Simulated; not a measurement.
# Sn2Rb4Au7, PBE: a self-consistent calculation at fixed positions

Program: an electronic-structure code (development build), plane waves with its own PAW datasets. The cell is strained, with displaced atoms. It was generated, and needn't be a real material.

## Input

Lengths are in Å, energies in eV and positions fractional. Keys for the starting density, mixing and convergence are left out.

```yaml
crystal:
  lattice:
    - [7.0332, 0.002876, 0.065753]
    - [-3.514109, 5.722566, -0.099381]
    - [-3.422022, 1.797075, 9.736215]
  atoms:
    - { symbol: Sn, position: [0.463151, 0.577543, 0.350202] }
    - { symbol: Sn, position: [0.548171, 0.462876, 0.638785] }
    - { symbol: Rb, position: [0.822791, 0.190418, 0.412854] }
    - { symbol: Rb, position: [0.182469, 0.825507, 0.564302] }
    - { symbol: Au, position: [0.998877, 0.01564, 0.988173] }
    - { symbol: Au, position: [0.781523, 0.21012, 0.761569] }
    - { symbol: Au, position: [0.787974, 0.806441, 0.770047] }
    - { symbol: Au, position: [0.199182, 0.205906, 0.761301] }
    - { symbol: Au, position: [0.200501, 0.797996, 0.234673] }
    - { symbol: Au, position: [0.822035, 0.791661, 0.230485] }
    - { symbol: Au, position: [0.186435, 0.192578, 0.233475] }
    - { symbol: Rb, position: [0.662459, 0.298809, 0.060369] }
    - { symbol: Rb, position: [0.307668, 0.675465, 0.955472] }
kpoints:
  mp_grid: { grid: [3, 3, 2], shift: [0.0, 0.5, 0.0] }
magnetization:
  spin_polarized: false
scf:
  occupations: { method: fermi_dirac }
  lower_state_search: "off"
hamiltonian:
  pseudopotentials: { kind: paw }
  xc: pbe
basis:
  ecutwfc: 420
```

## Result

- Free energy: -117167.1391 eV per cell, -9012.8569 eV per atom (its zero depends on the PAW datasets)
- Energy extrapolated to zero smearing: -117167.0818 eV per cell
- Valence electrons: 197
- k-points at the start of the run: 10
- Spin: not polarised

Electrons near each atom are the smooth valence density's integral over a sphere (radii in Å: Sn 1.40, Rb 1.40, Au 1.40). The spheres may overlap, only waves up to 11 Å⁻¹ are summed, and the values aren't ionic charges.

| Atom | Electrons |
|---|---|
| Sn 1 | 12.35 |
| Sn 2 | 12.40 |
| Rb 3 | 7.46 |
| Rb 4 | 7.46 |
| Au 5 | 17.87 |
| Au 6 | 17.83 |
| Au 7 | 17.95 |
| Au 8 | 17.86 |
| Au 9 | 17.89 |
| Au 10 | 17.95 |
| Au 11 | 17.94 |
| Rb 12 | 7.45 |
| Rb 13 | 7.45 |

Long-wave Fourier components of the smooth valence density, as its integral over the cell times exp(-iG·r), in electrons:

| h k l | d, Å | Re | Im |
|---|---|---|---|
| 0 0 1 | 9.788 | 13.5 | -0.94 |
| 1 0 0 | 5.878 | 24.8 | 0.71 |
| 1 -1 -1 | 5.836 | 17.9 | -0.48 |
| 0 1 0 | 5.641 | 24.2 | 0.32 |
| 1 -1 0 | 5.600 | 54.2 | 0.83 |
| 1 0 -1 | 5.542 | 50.0 | 4.21 |
| 0 1 1 | 5.292 | 51.3 | -1.82 |
| 0 0 2 | 4.894 | -64.9 | 0.37 |
| 1 0 1 | 4.653 | -4.80 | -3.93 |
| 1 -1 -2 | 4.578 | -4.22 | 1.49 |
| 0 1 -1 | 4.564 | -6.22 | -1.84 |
| 1 -1 1 | 4.253 | -0.88 | 2.66 |
| 1 0 -2 | 4.186 | -5.95 | -4.28 |
| 0 1 2 | 4.053 | -7.94 | 2.26 |

This state isn't known to be the ground state.
